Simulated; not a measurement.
# YKTe2, a composed functional: a self-consistent calculation at fixed positions

Program: an electronic-structure code (development build), plane waves with its own PAW datasets. The cell is a known structure type with other elements put in, at an estimated volume. It was generated, and needn't be a real material.

## Input

Lengths are in Å, energies in eV and positions fractional. Keys for the starting density, mixing and convergence are left out.

```yaml
crystal:
  lattice:
    - [4.270081, 0.0, 0.0]
    - [-2.135041, 3.698001, 0.0]
    - [0.0, -2.465331, 7.745383]
  atoms:
    - { symbol: "Y", position: [0.5, 0.0, 0.5] }
    - { symbol: K, position: [0.0, 0.0, 0.0] }
    - { symbol: Te, position: [0.23444, 0.46888, 0.70332] }
    - { symbol: Te, position: [0.76556, 0.53112, 0.29668] }
kpoints:
  mp_grid: { grid: [5, 5, 3], shift: [0.0, 0.0, 0.0] }
magnetization:
  spin_polarized: false
scf:
  occupations: { method: gaussian, width: 0.1626 }
  lower_state_search: "off"
hamiltonian:
  pseudopotentials: { kind: paw }
  xc: { exchange: r2scan, correlation: pbe }
basis:
  ecutwfc: 500
```

## Result

- Free energy: -19397.1076 eV per cell, -4849.2769 eV per atom (its zero depends on the PAW datasets)
- Energy extrapolated to zero smearing: -19397.1076 eV per cell
- Valence electrons: 52
- k-points at the start of the run: 24
- Spin: not polarised

Electrons near each atom are the smooth valence density's integral over a sphere (radii in Å: Y 1.40, K 1.40, Te 1.40). The spheres may overlap, only waves up to 11 Å⁻¹ are summed, and the values aren't ionic charges.

| Atom | Electrons |
|---|---|
| Y 1 | 8.91 |
| K 2 | 7.88 |
| Te 3 | 14.37 |
| Te 4 | 14.37 |

Long-wave Fourier components of the smooth valence density, as its integral over the cell times exp(-iG·r), in electrons:

| h k l | d, Å | Re | Im |
|---|---|---|---|
| 0 0 1 | 7.745 | -9.99 | 0.00 |
| 0 0 2 | 3.873 | -6.37 | 0.00 |
| 0 1 -1 | 3.652 | 1.72 | 0.00 |
| 1 -1 0 | 3.652 | 1.72 | 0.00 |
| 1 0 0 | 3.652 | 1.72 | 0.00 |
| 0 1 0 | 3.524 | -9.24 | 0.00 |
| 1 -1 1 | 3.524 | -9.24 | 0.00 |
| 1 0 -1 | 3.524 | -9.24 | 0.00 |
| 0 1 -2 | 3.119 | 28.7 | 0.00 |
| 1 0 1 | 3.119 | 28.7 | 0.00 |
| 1 -1 -1 | 3.119 | 28.7 | 0.00 |
| 0 1 1 | 2.894 | 8.47 | 0.00 |
| 1 -1 2 | 2.894 | 8.47 | 0.00 |
| 1 0 -2 | 2.894 | 8.47 | 0.00 |

This state isn't known to be the ground state.
